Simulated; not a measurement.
# Si2SnAl2, a composed functional: a self-consistent calculation at fixed positions

Program: an electronic-structure code (development build), plane waves with its own PAW datasets. The cell is a known structure type with other elements put in, then strained and with its atoms displaced. It was generated, and needn't be a real material.

## Input

Lengths are in Å, energies in eV and positions fractional. Keys for the starting density, mixing and convergence are left out.

```yaml
crystal:
  lattice:
    - [-0.068833, 3.966344, 0.051252]
    - [4.022534, -0.068833, -0.037932]
    - [2.037819, 1.866378, -6.444947]
  atoms:
    - { symbol: Si, position: [0.389515, 0.347478, 0.276883] }
    - { symbol: Si, position: [0.653229, 0.597884, 0.722121] }
    - { symbol: Sn, position: [0.998653, 0.002401, 0.000516] }
    - { symbol: Al, position: [0.73716, 0.250066, 0.509851] }
    - { symbol: Al, position: [0.248474, 0.734236, 0.502519] }
kpoints:
  mp_grid: { grid: [5, 5, 3], shift: [0.0, 0.5, 0.0] }
magnetization:
  spin_polarized: false
scf:
  occupations: { method: gaussian, width: 0.132 }
  lower_state_search: "off"
hamiltonian:
  pseudopotentials: { kind: paw }
  xc: { exchange: r2scan, correlation: pbesol }
basis:
  ecutwfc: 500
```

## Result

- Free energy: -8413.1829 eV per cell, -1682.6366 eV per atom (its zero depends on the PAW datasets)
- Energy extrapolated to zero smearing: -8413.1735 eV per cell
- Valence electrons: 28
- k-points at the start of the run: 38
- Spin: not polarised

Electrons near each atom are the smooth valence density's integral over a sphere (radii in Å: Si 1.40, Sn 1.40, Al 1.40). The spheres may overlap, only waves up to 11 Å⁻¹ are summed, and the values aren't ionic charges.

| Atom | Electrons |
|---|---|
| Si 1 | 3.45 |
| Si 2 | 3.54 |
| Sn 3 | 11.93 |
| Al 4 | 2.39 |
| Al 5 | 2.35 |

Long-wave Fourier components of the smooth valence density, as its integral over the cell times exp(-iG·r), in electrons:

| h k l | d, Å | Re | Im |
|---|---|---|---|
| 0 0 1 | 6.449 | 6.79 | 0.11 |
| 0 1 1 | 3.858 | 7.70 | -0.57 |
| 0 1 0 | 3.818 | 6.87 | -0.62 |
| 1 0 0 | 3.816 | 7.00 | 0.44 |
| 1 0 1 | 3.762 | 7.36 | 0.34 |
| 0 0 2 | 3.225 | 7.40 | -0.18 |
| 0 1 2 | 2.963 | 9.92 | 0.23 |
| 1 0 -1 | 2.951 | 9.92 | -0.18 |
| 0 1 -1 | 2.910 | 9.68 | 0.24 |
| 1 0 2 | 2.878 | 9.60 | -0.24 |
| 1 -1 0 | 2.872 | 8.84 | -0.47 |
| 1 1 1 | 2.776 | 8.59 | -0.03 |
| 1 -1 -1 | 2.655 | 7.36 | 0.35 |
| 1 -1 1 | 2.594 | 7.23 | 0.24 |

This state isn't known to be the ground state.
